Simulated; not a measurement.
# EuS, r2SCAN: a self-consistent calculation at fixed positions

Program: an electronic-structure code (development build), plane waves with its own PAW datasets. The cell is a known structure type with other elements put in, then strained and with its atoms displaced. It was generated, and needn't be a real material.

## Input

Lengths are in Å, energies in eV and positions fractional. Keys for the starting density, mixing and convergence are left out.

```yaml
crystal:
  lattice:
    - [0.12013, 2.986451, 2.971502]
    - [3.023353, 0.044198, 3.047434]
    - [3.063928, 3.102958, 0.003623]
  atoms:
    - { symbol: Eu, position: [0.037117, 0.008514, 0.938667] }
    - { symbol: S, position: [0.502787, 0.523091, 0.513103] }
kpoints:
  mp_grid: { grid: [5, 5, 5], shift: [0.0, 0.5, 0.5] }
magnetization:
  spin_polarized: false
scf:
  occupations: { method: methfessel_paxton, width: 0.0104 }
hamiltonian:
  pseudopotentials: { kind: paw }
  xc: r2scan
basis:
  ecutwfc: 500
```

## Result

- Free energy: -9682.9997 eV per cell, -4841.4999 eV per atom (its zero depends on the PAW datasets)
- Energy extrapolated to zero smearing: -9682.9998 eV per cell
- Valence electrons: 23
- k-points at the start of the run: 63
- Spin: not polarised

Electrons near each atom are the smooth valence density's integral over a sphere (radii in Å: Eu 1.40, S 1.32). The spheres may overlap, only waves up to 11 Å⁻¹ are summed, and the values aren't ionic charges.

| Atom | Electrons |
|---|---|
| Eu 1 | 14.72 |
| S 2 | 5.38 |

Long-wave Fourier components of the smooth valence density, as the integral over the cell of the density times exp(-iG·r), in electrons:

| h k l | d, Å | Re | Im |
|---|---|---|---|
| 1 1 1 | 3.533 | 7.60 | 1.94 |
| 0 0 1 | 3.526 | 6.76 | 4.44 |
| 0 1 0 | 3.464 | 7.51 | -0.09 |
| 1 0 0 | 3.349 | 7.10 | -2.40 |
| 1 0 1 | 3.019 | 12.3 | 1.20 |
| 1 1 0 | 3.006 | 12.0 | -3.18 |
| 0 1 1 | 2.979 | 11.7 | 2.52 |
| 1 1 2 | 2.180 | 7.07 | 2.78 |
| 0 1 -1 | 2.157 | 7.15 | -2.90 |
| 1 2 1 | 2.146 | 7.59 | -0.11 |
| 2 1 1 | 2.104 | 7.34 | -1.13 |
| 1 0 -1 | 2.088 | 6.13 | -3.63 |
| 1 -1 0 | 2.066 | 7.06 | -1.00 |
| 1 0 2 | 1.853 | 4.09 | 2.78 |

A later search on this cell and these settings reached a state 1.3 meV per atom lower, so the state above isn't the ground state. Spin polarisation was switched off, and a magnetic state may lie much lower.
